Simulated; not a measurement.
# O2SeRh2, LDA: a self-consistent calculation at fixed positions

Program: an electronic-structure code (development build), plane waves with its own PAW datasets. The cell is a known structure type with other elements put in, at an estimated volume. It was generated, and needn't be a real material.

## Input

Lengths are in Å, energies in eV and positions fractional. Keys for the starting density, mixing and convergence are left out.

```yaml
crystal:
  lattice:
    - [3.465329, 0.0, 0.0]
    - [-1.732665, 3.001067, 0.0]
    - [0.0, 0.0, 6.077508]
  atoms:
    - { symbol: O, position: [0.3333, 0.6667, 0.62] }
    - { symbol: O, position: [0.6667, 0.3333, 0.38] }
    - { symbol: Se, position: [0.0, 0.0, 0.0] }
    - { symbol: Rh, position: [0.3333, 0.6667, 0.29], spin: 1, spin_axis: [0.23388, 0.27072, 0.93381] }
    - { symbol: Rh, position: [0.6667, 0.3333, 0.71], spin: 1, spin_axis: [0.78137, 0.39711, -0.48142] }
kpoints:
  mp_grid: { grid: [6, 6, 3], shift: [0.0, 0.0, 0.5] }
magnetization:
  noncollinear: true
  spin_orbit: false
scf:
  occupations: { method: fermi_dirac }
hamiltonian:
  pseudopotentials: { kind: paw }
  xc: lda
basis:
  ecutwfc: 420
```

## Result

- Free energy: -19046.7229 eV per cell, -3809.3446 eV per atom (its zero depends on the PAW datasets)
- Energy extrapolated to zero smearing: -19046.6580 eV per cell
- Valence electrons: 62
- k-points at the start of the run: 34
- Spin: spinor wavefunctions, with every site's spin moment under 0.01 μB

Electrons near each atom are the smooth valence density's integral over a sphere (radii in Å: O 0.95, Se 1.40, Rh 1.40). The spheres may overlap, only waves up to 11 Å⁻¹ are summed, and the values aren't ionic charges.

| Atom | Electrons |
|---|---|
| O 1 | 5.64 |
| O 2 | 5.64 |
| Se 3 | 15.04 |
| Rh 4 | 16.50 |
| Rh 5 | 16.50 |

Long-wave Fourier components of the smooth valence density, as its integral over the cell times exp(-iG·r), in electrons:

| h k l | d, Å | Re | Im |
|---|---|---|---|
| 0 0 1 | 6.077 | -1.16 | 0.00 |
| 0 0 2 | 3.039 | -7.36 | 0.00 |
| 0 1 0 | 3.001 | -4.16 | 0.00 |
| 1 0 0 | 3.001 | -4.16 | 0.00 |
| 1 -1 0 | 3.001 | -4.17 | 0.00 |
| 0 1 1 | 2.691 | 26.8 | 0.00 |
| 0 1 -1 | 2.691 | 3.96 | 0.00 |
| 1 0 1 | 2.691 | 3.96 | 0.00 |
| 1 0 -1 | 2.691 | 26.8 | 0.00 |
| 1 -1 1 | 2.691 | 26.8 | 0.00 |
| 1 -1 -1 | 2.691 | 3.97 | 0.00 |
| 0 1 2 | 2.135 | 14.0 | 0.00 |
| 0 1 -2 | 2.135 | 15.1 | 0.00 |
| 1 0 2 | 2.135 | 15.1 | 0.00 |

This state isn't known to be the ground state.
